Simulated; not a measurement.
# Te2Rb4O6, PBE: a self-consistent calculation at fixed positions

Program: an electronic-structure code (development build), plane waves with its own PAW datasets. The cell matches entry 7222622 of the Crystallography Open Database, at 0.993 times its volume per atom.

## Input

Lengths are in Å, energies in eV and positions fractional. Keys for the starting density, mixing and convergence are left out.

```yaml
crystal:
  lattice:
    - [0.0, 6.46395, 0.0]
    - [5.60608, -3.231975, 0.0]
    - [0.0, 0.0, -7.471448]
  atoms:
    - { symbol: Te, position: [0.34, 0.68, 0.648] }
    - { symbol: Te, position: [0.66, 0.32, 0.352] }
    - { symbol: Rb, position: [0.666, 0.332, 0.875] }
    - { symbol: Rb, position: [0.334, 0.668, 0.125] }
    - { symbol: O, position: [0.766, 0.532, 0.546] }
    - { symbol: O, position: [0.234, 0.468, 0.454] }
    - { symbol: Rb, position: [0.0, 0.0, 0.5] }
    - { symbol: Rb, position: [0.0, 0.0, 0.0] }
    - { symbol: O, position: [0.19, 0.81, 0.781] }
    - { symbol: O, position: [0.38, 0.19, 0.219] }
    - { symbol: O, position: [0.81, 0.19, 0.219] }
    - { symbol: O, position: [0.62, 0.81, 0.781] }
kpoints:
  mp_grid: { grid: [3, 3, 3], shift: [0.0, 0.0, 0.0] }
magnetization:
  spin_polarized: false
scf:
  occupations: { method: fermi_dirac }
  lower_state_search: "off"
hamiltonian:
  pseudopotentials: { kind: paw }
  xc: pbe
basis:
  ecutwfc: 420
```

## Result

- Free energy: -30429.8789 eV per cell, -2535.8232 eV per atom (its zero depends on the PAW datasets)
- Energy extrapolated to zero smearing: -30429.7593 eV per cell
- Valence electrons: 104
- k-points at the start of the run: 10
- Spin: not polarised

Electrons near each atom are the smooth valence density's integral over a sphere (radii in Å: Te 1.40, Rb 1.40, O 0.95). The spheres may overlap, only waves up to 11 Å⁻¹ are summed, and the values aren't ionic charges.

| Atom | Electrons |
|---|---|
| Te 1 | 14.90 |
| Te 2 | 14.90 |
| Rb 3 | 7.47 |
| Rb 4 | 7.47 |
| O 5 | 5.64 |
| O 6 | 5.64 |
| Rb 7 | 7.50 |
| Rb 8 | 7.51 |
| O 9 | 5.68 |
| O 10 | 5.68 |
| O 11 | 5.68 |
| O 12 | 5.68 |

Long-wave Fourier components of the smooth valence density, as its integral over the cell times exp(-iG·r), in electrons:

| h k l | d, Å | Re | Im |
|---|---|---|---|
| 0 0 1 | 7.471 | -13.0 | 0.00 |
| 0 1 0 | 5.606 | -6.85 | 0.00 |
| 1 0 0 | 5.600 | -10.2 | 0.00 |
| 1 -1 0 | 5.600 | -10.2 | 0.00 |
| 0 1 1 | 4.484 | -16.9 | 0.00 |
| 0 1 -1 | 4.484 | 44.1 | 0.00 |
| 1 0 1 | 4.481 | 9.71 | 0.00 |
| 1 0 -1 | 4.481 | -6.75 | 0.00 |
| 1 -1 1 | 4.481 | -6.75 | 0.00 |
| 1 -1 -1 | 4.481 | 9.71 | 0.00 |
| 0 0 2 | 3.736 | -5.87 | 0.00 |
| 1 1 0 | 3.236 | 35.8 | 0.00 |
| 1 -2 0 | 3.236 | 35.8 | 0.00 |
| 2 -1 0 | 3.232 | 30.3 | 0.00 |

This state isn't known to be the ground state.
